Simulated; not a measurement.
# Si4Ti2, a composed functional: a self-consistent calculation at fixed positions

Program: an electronic-structure code (development build), plane waves with its own PAW datasets. The cell is a known structure type with other elements put in, at an estimated volume. It was generated, and needn't be a real material.

## Input

Lengths are in Å, energies in eV and positions fractional. Keys for the starting density, mixing and convergence are left out.

```yaml
crystal:
  lattice:
    - [-2.849918, 2.849918, 2.489613]
    - [2.849918, -2.849918, 2.489613]
    - [2.849918, 2.849918, -2.489613]
  atoms:
    - { symbol: Si, position: [0.65156, 0.15156, 0.80312] }
    - { symbol: Si, position: [0.15156, 0.34844, 0.5] }
    - { symbol: Si, position: [0.34844, 0.84844, 0.19688] }
    - { symbol: Si, position: [0.84844, 0.65156, 0.5] }
    - { symbol: Ti, position: [0.25, 0.25, 0.0] }
    - { symbol: Ti, position: [0.75, 0.75, 0.0] }
kpoints:
  mp_grid: { grid: [5, 5, 5], shift: [0.5, 0.5, 0.5] }
magnetization:
  spin_polarized: false
scf:
  occupations: { method: fermi_dirac }
  lower_state_search: "off"
hamiltonian:
  pseudopotentials: { kind: paw }
  xc: { exchange: { b88: 0.65, rpbe: 0.35 }, correlation: lda }
basis:
  ecutwfc: 420
```

## Result

- Free energy: -7664.0512 eV per cell, -1277.3419 eV per atom (its zero depends on the PAW datasets)
- Energy extrapolated to zero smearing: -7663.9533 eV per cell
- Valence electrons: 40
- k-points at the start of the run: 18
- Spin: not polarised

Electrons near each atom are the smooth valence density's integral over a sphere (radii in Å: Si 1.40, Ti 1.40). The spheres may overlap, only waves up to 11 Å⁻¹ are summed, and the values aren't ionic charges.

| Atom | Electrons |
|---|---|
| Si 1 | 3.67 |
| Si 2 | 3.67 |
| Si 3 | 3.67 |
| Si 4 | 3.67 |
| Ti 5 | 11.76 |
| Ti 6 | 11.76 |

Long-wave Fourier components of the smooth valence density, as its integral over the cell times exp(-iG·r), in electrons:

| h k l | d, Å | Re | Im |
|---|---|---|---|
| 0 0 1 | 4.030 | 15.4 | 0.00 |
| 1 -1 0 | 4.030 | 15.4 | 0.00 |
| 1 -1 1 | 2.850 | 13.0 | 0.00 |
| 1 -1 -1 | 2.850 | 13.0 | 0.00 |
| 1 1 -1 | 2.490 | -9.95 | 0.00 |
| 0 1 1 | 2.269 | 0.97 | 0.00 |
| 0 1 -2 | 2.269 | -0.97 | 0.00 |
| 1 0 1 | 2.269 | -0.97 | 0.00 |
| 1 0 -2 | 2.269 | 0.97 | 0.00 |
| 1 -2 0 | 2.269 | -0.97 | 0.00 |
| 1 -2 1 | 2.269 | 0.97 | 0.00 |
| 2 -1 0 | 2.269 | 0.97 | 0.00 |
| 2 -1 -1 | 2.269 | -0.97 | 0.00 |
| 0 2 -1 | 2.118 | -10.5 | 0.00 |

This state isn't known to be the ground state.
